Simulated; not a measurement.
# LaAg, PBE0: a self-consistent calculation at fixed positions

Program: an electronic-structure code (development build), plane waves with its own PAW datasets. The cell matches entry 9008798 of the Crystallography Open Database, at 1.095 times its volume per atom.

## Input

Lengths are in Å, energies in eV and positions fractional. Keys for the starting density, mixing and convergence are left out.

```yaml
crystal:
  lattice:
    - [3.875327, 0.0, 0.0]
    - [0.0, 3.875327, 0.0]
    - [0.0, 0.0, 3.875327]
  atoms:
    - { symbol: La, position: [0.5, 0.5, 0.5] }
    - { symbol: Ag, position: [0.0, 0.0, 0.0] }
kpoints:
  mp_grid: { grid: [3, 3, 3], shift: [0, 0, 0] }
magnetization:
  spin_polarized: false
scf:
  occupations: { method: methfessel_paxton, width: 0.0146 }
hamiltonian:
  pseudopotentials: { kind: paw }
  xc: pbe0
basis:
  ecutwfc: 420
```

## Result

The hybrid ran on the mesh above. Its free energy and density were then corrected to a 5×5×5 mesh, by adding the change that a PBE run showed between the two meshes.

- Free energy: -13847.0608 eV per cell, -6923.5304 eV per atom (its zero depends on the PAW datasets)
- Valence electrons: 30
- k-points at the start of the run: 4
- Spin: not polarised

Electrons near each atom are the smooth valence density's integral over a sphere (radii in Å: La 1.40, Ag 1.40). The spheres may overlap, only waves up to 11 Å⁻¹ are summed, and the values aren't ionic charges.

| Atom | Electrons |
|---|---|
| La 1 | 8.09 |
| Ag 2 | 18.08 |

Long-wave Fourier components of the smooth valence density, as its integral over the cell times exp(-iG·r), in electrons:

| h k l | d, Å | Re | Im |
|---|---|---|---|
| 0 0 1 | 3.875 | 9.18 | 0.00 |
| 0 1 0 | 3.875 | 9.18 | 0.00 |
| 1 0 0 | 3.875 | 9.18 | 0.00 |
| 0 1 1 | 2.740 | 15.1 | 0.00 |
| 0 1 -1 | 2.740 | 15.1 | 0.00 |
| 1 0 1 | 2.740 | 15.1 | 0.00 |
| 1 0 -1 | 2.740 | 15.1 | 0.00 |
| 1 1 0 | 2.740 | 15.1 | 0.00 |
| 1 -1 0 | 2.740 | 15.1 | 0.00 |
| 1 1 1 | 2.237 | 7.36 | 0.00 |
| 1 1 -1 | 2.237 | 7.36 | 0.00 |
| 1 -1 1 | 2.237 | 7.36 | 0.00 |
| 1 -1 -1 | 2.237 | 7.36 | 0.00 |
| 0 0 2 | 1.938 | 9.18 | 0.00 |

This state isn't known to be the ground state.
